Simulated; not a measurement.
# O12Cu6Lu2Ba4, r2SCAN: a self-consistent calculation at fixed positions

Program: an electronic-structure code (development build), plane waves with its own PAW datasets. The cell is strained, with displaced atoms. It was generated, and needn't be a real material.

## Input

Lengths are in Å, energies in eV and positions fractional. Keys for the starting density, mixing and convergence are left out.

```yaml
crystal:
  lattice:
    - [7.938897, -0.014668, 0.091164]
    - [-0.007334, 3.807365, -0.016539]
    - [0.140561, -0.051002, 12.305079]
  atoms:
    - { symbol: O, position: [0.002803, 0.990327, 0.160418] }
    - { symbol: O, position: [0.500128, 0.99259, 0.151926] }
    - { symbol: O, position: [0.995583, 0.006665, 0.853788] }
    - { symbol: O, position: [0.498416, 0.992634, 0.84408] }
    - { symbol: Cu, position: [0.995598, 0.003712, 0.366219] }
    - { symbol: Cu, position: [0.481633, 0.994075, 0.360864] }
    - { symbol: Cu, position: [0.013982, 0.016502, 0.63436] }
    - { symbol: Cu, position: [0.500268, 0.016649, 0.636188] }
    - { symbol: Lu, position: [0.246098, 0.50706, 0.499783] }
    - { symbol: Lu, position: [0.74451, 0.519192, 0.500901] }
    - { symbol: Ba, position: [0.24466, 0.522676, 0.199345] }
    - { symbol: Ba, position: [0.744035, 0.505382, 0.185679] }
    - { symbol: Ba, position: [0.239678, 0.488857, 0.799832] }
    - { symbol: Ba, position: [0.742916, 0.514477, 0.810271] }
    - { symbol: Cu, position: [0.985275, 0.988402, 0.003338] }
    - { symbol: Cu, position: [0.488225, 0.997143, 0.003821] }
    - { symbol: O, position: [0.005465, 0.506034, 0.382253] }
    - { symbol: O, position: [0.498326, 0.507547, 0.382826] }
    - { symbol: O, position: [0.245592, 0.999143, 0.383255] }
    - { symbol: O, position: [0.754313, 0.958678, 0.384896] }
    - { symbol: O, position: [0.996874, 0.512737, 0.629957] }
    - { symbol: O, position: [0.499553, 0.474514, 0.627982] }
    - { symbol: O, position: [0.258186, 0.008731, 0.611658] }
    - { symbol: O, position: [0.752441, 0.00104, 0.621085] }
kpoints:
  mp_grid: { grid: [3, 5, 2], shift: [0.0, 0.5, 0.0] }
magnetization:
  spin_polarized: false
scf:
  occupations: { method: fermi_dirac }
  lower_state_search: "off"
hamiltonian:
  pseudopotentials: { kind: paw }
  xc: r2scan
basis:
  ecutwfc: 500
```

## Result

- Free energy: -99973.0793 eV per cell, -4165.5450 eV per atom (its zero depends on the PAW datasets)
- Energy extrapolated to zero smearing: -99972.9952 eV per cell
- Valence electrons: 276
- k-points at the start of the run: 16
- Spin: not polarised

Electrons near each atom are the smooth valence density's integral over a sphere (radii in Å: O 0.95, Cu 1.40, Lu 1.40, Ba 1.40). The spheres may overlap, only waves up to 11 Å⁻¹ are summed, and the values aren't ionic charges.

| Atom | Electrons |
|---|---|
| O 1 | 5.62 |
| O 2 | 5.65 |
| O 3 | 5.64 |
| O 4 | 5.60 |
| Cu 5 | 19.16 |
| Cu 6 | 19.06 |
| Cu 7 | 19.07 |
| Cu 8 | 19.31 |
| Lu 9 | 22.83 |
| Lu 10 | 22.80 |
| Ba 11 | 7.37 |
| Ba 12 | 7.35 |
| Ba 13 | 7.37 |
| Ba 14 | 7.37 |
| Cu 15 | 18.82 |
| Cu 16 | 18.81 |
| O 17 | 5.70 |
| O 18 | 5.70 |
| O 19 | 5.72 |
| O 20 | 5.68 |
| O 21 | 5.70 |
| O 22 | 5.75 |
| O 23 | 5.72 |
| O 24 | 5.66 |

Long-wave Fourier components of the smooth valence density, as its integral over the cell times exp(-iG·r), in electrons:

| h k l | d, Å | Re | Im |
|---|---|---|---|
| 0 0 1 | 12.302 | -68.5 | -0.37 |
| 1 0 0 | 7.937 | 0.03 | -2.92 |
| 1 0 1 | 6.740 | -1.45 | 3.39 |
| 1 0 -1 | 6.601 | 0.62 | 4.08 |
| 0 0 2 | 6.151 | 42.6 | -1.92 |
| 1 0 2 | 4.917 | 1.76 | 2.87 |
| 1 0 -2 | 4.809 | 0.32 | 0.06 |
| 0 0 3 | 4.101 | 33.8 | -2.42 |
| 2 0 0 | 3.969 | 56.5 | 3.76 |
| 0 1 0 | 3.807 | 57.4 | 4.17 |
| 2 0 1 | 3.803 | 39.3 | 5.10 |
| 2 0 -1 | 3.752 | 29.7 | 6.03 |
| 1 0 3 | 3.678 | -0.26 | -2.19 |
| 0 1 -1 | 3.646 | 27.5 | 1.85 |

This state isn't known to be the ground state.
